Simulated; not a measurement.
# BiRbF6, PBE: a self-consistent calculation at fixed positions

Program: an electronic-structure code (development build), plane waves with its own PAW datasets. The cell matches entry 1527498 of the Crystallography Open Database, at 0.997 times its volume per atom.

## Input

Lengths are in Å, energies in eV and positions fractional. Keys for the starting density, mixing and convergence are left out.

```yaml
crystal:
  lattice:
    - [3.85213, 2.224026, 2.627031]
    - [-3.85213, 2.224026, 2.627031]
    - [0.0, -4.448062, 2.627031]
  atoms:
    - { symbol: Bi, position: [0.0, 0.0, 0.0] }
    - { symbol: Rb, position: [0.5, 0.5, 0.5] }
    - { symbol: F, position: [0.716, 0.789, 0.103] }
    - { symbol: F, position: [0.103, 0.716, 0.789] }
    - { symbol: F, position: [0.789, 0.103, 0.716] }
    - { symbol: F, position: [0.284, 0.211, 0.897] }
    - { symbol: F, position: [0.897, 0.284, 0.211] }
    - { symbol: F, position: [0.211, 0.897, 0.284] }
kpoints:
  mp_grid: { grid: [4, 4, 4], shift: [0.5, 0.5, 0.5] }
magnetization:
  spin_polarized: false
scf:
  occupations: { method: fermi_dirac }
  lower_state_search: "off"
hamiltonian:
  pseudopotentials: { kind: paw }
  xc: pbe
basis:
  ecutwfc: 420
```

## Result

- Free energy: -20513.4727 eV per cell, -2564.1841 eV per atom (its zero depends on the PAW datasets)
- Energy extrapolated to zero smearing: -20513.4727 eV per cell
- Valence electrons: 66
- k-points at the start of the run: 12
- Spin: not polarised

Electrons near each atom are the smooth valence density's integral over a sphere (radii in Å: Bi 1.40, Rb 1.40, F 0.96). The spheres may overlap, only waves up to 11 Å⁻¹ are summed, and the values aren't ionic charges.

| Atom | Electrons |
|---|---|
| Bi 1 | 14.29 |
| Rb 2 | 7.43 |
| F 3 | 6.77 |
| F 4 | 6.77 |
| F 5 | 6.77 |
| F 6 | 6.77 |
| F 7 | 6.77 |
| F 8 | 6.77 |

Long-wave Fourier components of the smooth valence density, as its integral over the cell times exp(-iG·r), in electrons:

| h k l | d, Å | Re | Im |
|---|---|---|---|
| 0 0 1 | 5.092 | 15.5 | 0.00 |
| 0 1 0 | 5.092 | 15.5 | 0.00 |
| 1 0 0 | 5.092 | 15.5 | 0.00 |
| 0 1 -1 | 3.852 | 11.8 | 0.00 |
| 1 0 -1 | 3.852 | 11.8 | 0.00 |
| 1 -1 0 | 3.852 | 11.8 | 0.00 |
| 1 0 1 | 3.393 | 15.8 | 0.00 |
| 0 1 1 | 3.393 | 15.8 | 0.00 |
| 1 1 0 | 3.393 | 15.8 | 0.00 |
| 1 -1 1 | 3.072 | 10.4 | 0.00 |
| 1 -1 -1 | 3.072 | 10.4 | 0.00 |
| 1 1 -1 | 3.072 | 10.4 | 0.00 |
| 1 1 1 | 2.627 | -20.3 | 0.00 |
| 0 0 2 | 2.546 | -5.29 | 0.00 |

This state isn't known to be the ground state.
